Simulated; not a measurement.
# Mn2V2, PBEsol: a self-consistent calculation at fixed positions

Program: an electronic-structure code (development build), plane waves with its own PAW datasets. The cell is strained, with displaced atoms. It was generated, and needn't be a real material.

## Input

Lengths are in Å, energies in eV and positions fractional. Keys for the starting density, mixing and convergence are left out.

```yaml
crystal:
  lattice:
    - [2.97526, -0.02282, -2.977932]
    - [-0.002766, 2.985933, 0.020053]
    - [3.00692, 0.017287, 3.009592]
  atoms:
    - { symbol: Mn, position: [0.044322, 0.981407, 0.981977] }
    - { symbol: Mn, position: [0.505549, 0.018196, 0.488798] }
    - { symbol: V, position: [0.014482, 0.46264, 0.482687] }
    - { symbol: V, position: [0.535504, 0.525603, 0.021537] }
kpoints:
  mp_grid: { grid: [4, 6, 4], shift: [0.0, 0.5, 0.5] }
magnetization:
  spin_polarized: false
scf:
  occupations: { method: cold, width: 0.0232 }
  lower_state_search: "off"
hamiltonian:
  pseudopotentials: { kind: paw }
  xc: pbesol
basis:
  ecutwfc: 420
```

## Result

- Free energy: -13508.2921 eV per cell, -3377.0730 eV per atom (its zero depends on the PAW datasets)
- Energy extrapolated to zero smearing: -13508.2919 eV per cell
- Valence electrons: 56
- k-points at the start of the run: 48
- Spin: not polarised

Electrons near each atom are the smooth valence density's integral over a sphere (radii in Å: Mn 1.40, V 1.40). The spheres may overlap, only waves up to 11 Å⁻¹ are summed, and the values aren't ionic charges.

| Atom | Electrons |
|---|---|
| Mn 1 | 14.77 |
| Mn 2 | 14.80 |
| V 3 | 12.37 |
| V 4 | 12.37 |

Long-wave Fourier components of the smooth valence density, as its integral over the cell times exp(-iG·r), in electrons:

| h k l | d, Å | Re | Im |
|---|---|---|---|
| 0 0 1 | 4.254 | -0.08 | -1.97 |
| 1 0 0 | 4.209 | -0.26 | -1.65 |
| 1 0 -1 | 2.993 | 3.57 | -2.72 |
| 1 0 1 | 2.991 | 4.58 | 1.45 |
| 0 1 0 | 2.986 | 4.38 | -0.58 |
| 0 1 1 | 2.453 | -0.33 | 6.89 |
| 1 -1 0 | 2.448 | -0.31 | -2.36 |
| 0 1 -1 | 2.435 | 0.10 | 2.76 |
| 1 1 0 | 2.423 | -0.45 | -3.70 |
| 1 -1 -1 | 2.128 | 26.3 | -5.88 |
| 0 0 2 | 2.127 | 27.2 | 2.57 |
| 1 -1 1 | 2.115 | 27.0 | -3.47 |
| 1 1 1 | 2.111 | 26.6 | -2.47 |
| 2 0 0 | 2.105 | 25.6 | -8.31 |

This state isn't known to be the ground state.
